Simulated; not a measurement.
# ErPt3, a composed functional: a self-consistent calculation at fixed positions

Program: an electronic-structure code (development build), plane waves with its own PAW datasets. The cell is a known structure type with other elements put in, at an estimated volume. It was generated, and needn't be a real material.

## Input

Lengths are in Å, energies in eV and positions fractional. Keys for the starting density, mixing and convergence are left out.

```yaml
crystal:
  lattice:
    - [4.026022, 0.0, 0.0]
    - [0.0, 4.026022, 0.0]
    - [0.0, 0.0, 4.026022]
  atoms:
    - { symbol: Er, position: [0.0, 0.0, 0.0] }
    - { symbol: Pt, position: [0.0, 0.5, 0.5] }
    - { symbol: Pt, position: [0.5, 0.0, 0.5] }
    - { symbol: Pt, position: [0.5, 0.5, 0.0] }
kpoints:
  mp_grid: { grid: [5, 5, 5], shift: [0.5, 0.5, 0.5] }
magnetization:
  spin_polarized: false
scf:
  occupations: { method: gaussian, width: 0.0575 }
  lower_state_search: "off"
hamiltonian:
  pseudopotentials: { kind: paw }
  xc: { exchange: { rpbe: 0.56, pbe: 0.44 }, correlation: lda }
basis:
  ecutwfc: 420
```

## Result

- Free energy: -50039.6453 eV per cell, -12509.9113 eV per atom (its zero depends on the PAW datasets)
- Energy extrapolated to zero smearing: -50039.6218 eV per cell
- Valence electrons: 76
- k-points at the start of the run: 10
- Spin: not polarised

Electrons near each atom are the smooth valence density's integral over a sphere (radii in Å: Er 1.40, Pt 1.40). The spheres may overlap, only waves up to 11 Å⁻¹ are summed, and the values aren't ionic charges.

| Atom | Electrons |
|---|---|
| Er 1 | 20.37 |
| Pt 2 | 17.13 |
| Pt 3 | 17.13 |
| Pt 4 | 17.13 |

Long-wave Fourier components of the smooth valence density, as its integral over the cell times exp(-iG·r), in electrons:

| h k l | d, Å | Re | Im |
|---|---|---|---|
| 0 0 1 | 4.026 | 3.61 | 0.00 |
| 0 1 0 | 4.026 | 3.61 | 0.00 |
| 1 0 0 | 4.026 | 3.61 | 0.00 |
| 0 1 1 | 2.847 | 3.68 | 0.00 |
| 0 1 -1 | 2.847 | 3.68 | 0.00 |
| 1 0 1 | 2.847 | 3.68 | 0.00 |
| 1 0 -1 | 2.847 | 3.68 | 0.00 |
| 1 1 0 | 2.847 | 3.68 | 0.00 |
| 1 -1 0 | 2.847 | 3.68 | 0.00 |
| 1 1 1 | 2.324 | 36.3 | 0.00 |
| 1 1 -1 | 2.324 | 36.3 | 0.00 |
| 1 -1 1 | 2.324 | 36.3 | 0.00 |
| 1 -1 -1 | 2.324 | 36.3 | 0.00 |
| 0 0 2 | 2.013 | 29.7 | 0.00 |

This state isn't known to be the ground state.
